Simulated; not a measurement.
# B2Br6, r2SCAN: a self-consistent calculation at fixed positions

Program: an electronic-structure code (development build), plane waves with its own PAW datasets. The cell matches entry 1511460 of the Crystallography Open Database, at 1.027 times its volume per atom.

## Input

Lengths are in Å, energies in eV and positions fractional. Keys for the starting density, mixing and convergence are left out.

```yaml
crystal:
  lattice:
    - [6.48741126, 0.0, 0.0]
    - [-3.24370563, 5.6182632, 0.0]
    - [0.0, 0.0, 6.90730125]
  atoms:
    - { symbol: B, position: [0.3333, 0.6667, 0.25] }
    - { symbol: B, position: [0.6666, 0.3333, 0.75] }
    - { symbol: Br, position: [0.04715, 0.36314, 0.25] }
    - { symbol: Br, position: [0.68401, 0.04715, 0.75] }
    - { symbol: Br, position: [0.63686, 0.68401, 0.25] }
    - { symbol: Br, position: [0.95285, 0.63686, 0.75] }
    - { symbol: Br, position: [0.31599, 0.95285, 0.25] }
    - { symbol: Br, position: [0.36314, 0.31599, 0.75] }
kpoints:
  mp_grid: { grid: [3, 3, 3], shift: [0.0, 0.0, 0.5] }
magnetization:
  spin_polarized: false
scf:
  occupations: { method: fermi_dirac }
  lower_state_search: "off"
hamiltonian:
  pseudopotentials: { kind: paw }
  xc: r2scan
basis:
  ecutwfc: 500
```

## Result

- Free energy: -17074.9256 eV per cell, -2134.3657 eV per atom (its zero depends on the PAW datasets)
- Energy extrapolated to zero smearing: -17074.9256 eV per cell
- Valence electrons: 48
- k-points at the start of the run: 10
- Spin: not polarised

Electrons near each atom are the smooth valence density's integral over a sphere (radii in Å: B 1.15, Br 1.40). The spheres may overlap, only waves up to 11 Å⁻¹ are summed, and the values aren't ionic charges.

| Atom | Electrons |
|---|---|
| B 1 | 3.02 |
| B 2 | 3.02 |
| Br 3 | 6.20 |
| Br 4 | 6.20 |
| Br 5 | 6.20 |
| Br 6 | 6.20 |
| Br 7 | 6.20 |
| Br 8 | 6.20 |

Long-wave Fourier components of the smooth valence density, as its integral over the cell times exp(-iG·r), in electrons:

| h k l | d, Å | Re | Im |
|---|---|---|---|
| 0 1 0 | 5.618 | -3.30 | 0.00 |
| 1 0 0 | 5.618 | -3.30 | 0.00 |
| 1 -1 0 | 5.618 | -3.30 | 0.00 |
| 0 1 1 | 4.359 | 7.36 | 0.00 |
| 0 1 -1 | 4.359 | -7.36 | 0.00 |
| 1 0 1 | 4.359 | -7.36 | 0.00 |
| 1 0 -1 | 4.359 | 7.36 | 0.00 |
| 1 -1 1 | 4.359 | 7.36 | 0.00 |
| 1 -1 -1 | 4.359 | -7.36 | 0.00 |
| 0 0 2 | 3.454 | -24.2 | 0.00 |
| 1 1 0 | 3.244 | -6.41 | 0.00 |
| 1 -2 0 | 3.244 | -6.41 | 0.00 |
| 2 -1 0 | 3.244 | -6.41 | 0.00 |
| 0 1 2 | 2.942 | 1.84 | 0.00 |

This state isn't known to be the ground state.
